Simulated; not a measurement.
# S, a composed functional: a self-consistent calculation at fixed positions

Program: an electronic-structure code (development build), plane waves with its own PAW datasets. The system is an isolated atom, molecule or cluster in a periodic box.

## Input

Lengths are in Å, energies in eV and positions fractional. Keys for the starting density, mixing and convergence are left out.

```yaml
crystal:
  lattice:
    - [8.271007, 0.0, 0.0]
    - [0.0, 9.776852, 0.0]
    - [0.0, 0.0, 10.658722]
  atoms:
    - { symbol: S, position: [0.400112, 0.58084, 0.216408] }
kpoints:
  mp_grid: { grid: [1, 1, 1], shift: [0.0, 0.0, 0.0] }
magnetization:
  spin_polarized: false
scf:
  occupations: { method: cold, width: 0.0191 }
  lower_state_search: "off"
hamiltonian:
  pseudopotentials: { kind: paw }
  xc: { exchange: r2scan, correlation: pbe }
basis:
  ecutwfc: 500
```

## Result

- Free energy: -901.1474 eV per cell, -901.1474 eV per atom (its zero depends on the PAW datasets)
- Energy extrapolated to zero smearing: -901.1428 eV per cell
- Valence electrons: 6
- k-points at the start of the run: 1
- Spin: not polarised

Electrons near each atom are the smooth valence density's integral over a sphere (radii in Å: S 1.32). The spheres may overlap, only waves up to 11 Å⁻¹ are summed, and the values aren't ionic charges.

| Atom | Electrons |
|---|---|
| S 1 | 4.71 |

Long-wave Fourier components of the smooth valence density, as its integral over the cell times exp(-iG·r), in electrons:

| h k l | d, Å | Re | Im |
|---|---|---|---|
| 0 0 1 | 10.659 | 1.17 | -5.46 |
| 0 1 0 | 9.777 | -4.81 | 2.68 |
| 1 0 0 | 8.271 | -4.31 | -3.12 |
| 0 1 1 | 7.205 | 1.50 | 4.90 |
| 0 1 -1 | 7.205 | -3.38 | -3.86 |
| 1 0 1 | 6.534 | -3.69 | 3.31 |
| 1 0 -1 | 6.534 | 2.01 | -4.53 |
| 1 1 0 | 6.314 | 4.86 | 0.58 |
| 1 -1 0 | 6.314 | 2.06 | 4.44 |
| 1 1 1 | 5.433 | 1.48 | -4.31 |
| 1 1 -1 | 5.433 | 0.42 | 4.54 |
| 1 -1 1 | 5.433 | 4.44 | -1.01 |
| 1 -1 -1 | 5.433 | -3.64 | 2.74 |
| 0 0 2 | 5.329 | -4.11 | -1.85 |

This state isn't known to be the ground state.
